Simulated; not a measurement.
# Os2Cr6, a composed functional +U: a self-consistent calculation at fixed positions

Program: an electronic-structure code (development build), plane waves with its own PAW datasets. The cell matches entry 1525450 of the Crystallography Open Database, at 1.047 times its volume per atom.

## Input

Lengths are in Å, energies in eV and positions fractional. Keys for the starting density, mixing and convergence are left out.

```yaml
crystal:
  lattice:
    - [4.749254, 0.0, 0.0]
    - [0.0, 4.749254, 0.0]
    - [0.0, 0.0, 4.749254]
  atoms:
    - { symbol: Os, position: [0.0, 0.0, 0.0] }
    - { symbol: Os, position: [0.5, 0.5, 0.5] }
    - { symbol: Cr, position: [0.25, 0.0, 0.5] }
    - { symbol: Cr, position: [0.5, 0.75, 0.0] }
    - { symbol: Cr, position: [0.75, 0.0, 0.5] }
    - { symbol: Cr, position: [0.5, 0.25, 0.0] }
    - { symbol: Cr, position: [0.0, 0.5, 0.75] }
    - { symbol: Cr, position: [0.0, 0.5, 0.25] }
kpoints:
  mp_grid: { grid: [4, 4, 4], shift: [0.5, 0.5, 0.5] }
magnetization:
  spin_polarized: false
scf:
  occupations: { method: gaussian, width: 0.0207 }
  lower_state_search: "off"
hamiltonian:
  pseudopotentials: { kind: paw }
  xc: { exchange: { pbe: 0.13, rpw86: 0.87 }, correlation: pbesol }
  hubbard:
    projectors: all-electron-ortho-atomic
    sites: [{ species: Cr, l: d, u: 7.21, j: 0.74 }]
basis:
  ecutwfc: 420
```

## Result

- Free energy: -43299.6477 eV per cell, -5412.4560 eV per atom (its zero depends on the PAW datasets)
- Energy extrapolated to zero smearing: -43299.6462 eV per cell
- Valence electrons: 116
- k-points at the start of the run: 4
- Spin: not polarised

Electrons near each atom are the smooth valence density's integral over a sphere (radii in Å: Os 1.40, Cr 1.40). The spheres may overlap, only waves up to 11 Å⁻¹ are summed, and the values aren't ionic charges.

| Atom | Electrons |
|---|---|
| Os 1 | 15.06 |
| Os 2 | 15.06 |
| Cr 3 | 13.75 |
| Cr 4 | 13.75 |
| Cr 5 | 13.75 |
| Cr 6 | 13.75 |
| Cr 7 | 13.75 |
| Cr 8 | 13.75 |

Eigenvalues of the Hubbard occupation matrices (for one spin):

- Cr 3 3d: 0.12 0.37 0.37 0.82 0.87
- Cr 4 3d: 0.12 0.37 0.37 0.82 0.87
- Cr 5 3d: 0.12 0.37 0.37 0.82 0.87
- Cr 6 3d: 0.12 0.37 0.37 0.82 0.87
- Cr 7 3d: 0.12 0.37 0.37 0.82 0.87
- Cr 8 3d: 0.12 0.37 0.37 0.82 0.87

Long-wave Fourier components of the smooth valence density, as its integral over the cell times exp(-iG·r), in electrons:

| h k l | d, Å | Re | Im |
|---|---|---|---|
| 0 0 2 | 2.375 | 29.5 | 0.00 |
| 0 2 0 | 2.375 | 29.5 | 0.00 |
| 2 0 0 | 2.375 | 29.5 | 0.00 |
| 0 1 2 | 2.124 | 28.1 | 0.00 |
| 0 1 -2 | 2.124 | 28.1 | 0.00 |
| 0 2 1 | 2.124 | -28.1 | 0.00 |
| 0 2 -1 | 2.124 | -28.1 | 0.00 |
| 1 0 2 | 2.124 | -28.1 | 0.00 |
| 1 0 -2 | 2.124 | -28.1 | 0.00 |
| 1 2 0 | 2.124 | 28.1 | 0.00 |
| 1 -2 0 | 2.124 | 28.1 | 0.00 |
| 2 0 1 | 2.124 | 28.1 | 0.00 |
| 2 0 -1 | 2.124 | 28.1 | 0.00 |
| 2 1 0 | 2.124 | -28.1 | 0.00 |

A later search on this cell and these settings reached a state 128 meV per atom lower, so the state above isn't the ground state.
